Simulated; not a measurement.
# Ba2CuWO6, r2SCAN: a self-consistent calculation at fixed positions

Program: an electronic-structure code (development build), plane waves with its own PAW datasets. The cell is strained, with displaced atoms. It was generated, and needn't be a real material.

## Input

Lengths are in Å, energies in eV and positions fractional. Keys for the starting density, mixing and convergence are left out.

```yaml
crystal:
  lattice:
    - [-0.076477, 5.552887, -0.070519]
    - [5.457692, -0.076477, 0.044848]
    - [2.655803, 2.792932, -4.271518]
  atoms:
    - { symbol: Ba, position: [0.809304, 0.269848, 0.431141] }
    - { symbol: Ba, position: [0.196758, 0.814733, 0.50861] }
    - { symbol: Cu, position: [0.920873, 0.887775, 0.081358] }
    - { symbol: W, position: [0.532045, 0.48177, 0.025136] }
    - { symbol: O, position: [0.275848, 0.294678, 0.969143] }
    - { symbol: O, position: [0.289611, 0.802041, 0.974891] }
    - { symbol: O, position: [0.773173, 0.673523, 0.050159] }
    - { symbol: O, position: [0.725817, 0.235135, 0.973498] }
    - { symbol: O, position: [0.289317, 0.270334, 0.461828] }
    - { symbol: O, position: [0.705654, 0.704697, 0.552823] }
kpoints:
  mp_grid: { grid: [4, 4, 4], shift: [0.0, 0.0, 0.5] }
magnetization:
  spin_polarized: false
scf:
  occupations: { method: methfessel_paxton, width: 0.0312 }
  lower_state_search: "off"
hamiltonian:
  pseudopotentials: { kind: paw }
  xc: r2scan
basis:
  ecutwfc: 500
```

## Result

- Free energy: -32371.8738 eV per cell, -3237.1874 eV per atom (its zero depends on the PAW datasets)
- Energy extrapolated to zero smearing: -32371.8735 eV per cell
- Valence electrons: 89
- k-points at the start of the run: 32
- Spin: not polarised

Electrons near each atom are the smooth valence density's integral over a sphere (radii in Å: Ba 1.40, Cu 1.40, W 1.40, O 0.95). The spheres may overlap, only waves up to 11 Å⁻¹ are summed, and the values aren't ionic charges.

| Atom | Electrons |
|---|---|
| Ba 1 | 7.49 |
| Ba 2 | 7.52 |
| Cu 3 | 20.06 |
| W 4 | 13.84 |
| O 5 | 5.69 |
| O 6 | 5.65 |
| O 7 | 6.24 |
| O 8 | 5.83 |
| O 9 | 5.80 |
| O 10 | 5.74 |

Long-wave Fourier components of the smooth valence density, as its integral over the cell times exp(-iG·r), in electrons:

| h k l | d, Å | Re | Im |
|---|---|---|---|
| 1 0 1 | 4.704 | 5.96 | 2.04 |
| 0 1 0 | 4.627 | 0.34 | 8.32 |
| 1 0 0 | 4.597 | 3.86 | 9.72 |
| 0 1 1 | 4.561 | 1.87 | 3.92 |
| 0 0 1 | 4.257 | 23.5 | -9.92 |
| 1 -1 0 | 3.945 | 24.7 | -12.2 |
| 1 1 1 | 3.838 | 20.3 | 10.5 |
| 1 -1 1 | 2.937 | 12.2 | -13.3 |
| 1 1 2 | 2.860 | 16.7 | 3.23 |
| 1 -1 -1 | 2.852 | 16.3 | 2.70 |
| 1 1 0 | 2.842 | 9.53 | 9.29 |
| 2 0 1 | 2.775 | 15.8 | 6.19 |
| 0 2 1 | 2.728 | 13.0 | 10.2 |
| 1 0 2 | 2.553 | 10.4 | -5.52 |

This state isn't known to be the ground state.
